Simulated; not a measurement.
# Lu2Al2Ge2, a composed functional: a self-consistent calculation at fixed positions

Program: an electronic-structure code (development build), plane waves with its own PAW datasets. The cell is a known structure type with other elements put in, then strained and with its atoms displaced. It was generated, and needn't be a real material.

## Input

Lengths are in Å, energies in eV and positions fractional. Keys for the starting density, mixing and convergence are left out.

```yaml
crystal:
  lattice:
    - [0.025957, 3.970314, -0.049842]
    - [4.108915, 0.025957, 0.032488]
    - [2.011522, 2.083918, -7.288886]
  atoms:
    - { symbol: Lu, position: [0.56375, 0.578214, 0.831958] }
    - { symbol: Lu, position: [0.306581, 0.793338, 0.340841] }
    - { symbol: Al, position: [0.160412, 0.17631, 0.660105] }
    - { symbol: Al, position: [0.923869, 0.409942, 0.173283] }
    - { symbol: Ge, position: [0.015441, 0.964635, 0.994317] }
    - { symbol: Ge, position: [0.736949, 0.251236, 0.511982] }
kpoints:
  mp_grid: { grid: [3, 3, 2], shift: [0, 0, 0] }
magnetization:
  spin_polarized: false
scf:
  occupations: { method: gaussian, width: 0.0876 }
hamiltonian:
  pseudopotentials: { kind: paw }
  xc:
    exchange: pbe
    correlation: pbe
    exx: { coeff: 0.273, omega: 0.111 }
basis:
  ecutwfc: 420
```

## Result

The hybrid ran on the mesh above. Its free energy and density were then corrected to a 5×5×3 mesh, by adding the change that a PBE run showed between the two meshes.

- Free energy: -39134.7782 eV per cell, -6522.4630 eV per atom (its zero depends on the PAW datasets)
- Valence electrons: 84
- k-points at the start of the run: 10
- Spin: not polarised

Electrons near each atom are the smooth valence density's integral over a sphere (radii in Å: Lu 1.40, Al 1.40, Ge 1.40). The spheres may overlap, only waves up to 11 Å⁻¹ are summed, and the values aren't ionic charges.

| Atom | Electrons |
|---|---|
| Lu 1 | 22.84 |
| Lu 2 | 22.85 |
| Al 3 | 2.58 |
| Al 4 | 2.34 |
| Ge 5 | 13.25 |
| Ge 6 | 13.41 |

Long-wave Fourier components of the smooth valence density, as its integral over the cell times exp(-iG·r), in electrons:

| h k l | d, Å | Re | Im |
|---|---|---|---|
| 0 0 1 | 7.278 | -1.25 | 2.03 |
| 0 1 0 | 3.970 | -1.79 | 17.9 |
| 0 1 1 | 3.938 | 7.73 | -9.65 |
| 1 0 1 | 3.853 | -14.7 | -7.58 |
| 1 0 0 | 3.806 | -13.0 | -1.23 |
| 0 0 2 | 3.639 | 2.73 | 30.9 |
| 0 1 -1 | 3.160 | -8.62 | 23.7 |
| 0 1 2 | 3.111 | -9.01 | -26.5 |
| 1 0 2 | 3.110 | 29.8 | -7.00 |
| 1 0 -1 | 3.036 | 25.5 | 10.3 |
| 1 1 1 | 2.873 | 0.80 | -1.79 |
| 1 -1 0 | 2.836 | -0.48 | -0.83 |
| 1 1 2 | 2.679 | 26.3 | 32.1 |
| 1 -1 1 | 2.668 | 33.7 | 25.0 |

This state isn't known to be the ground state.
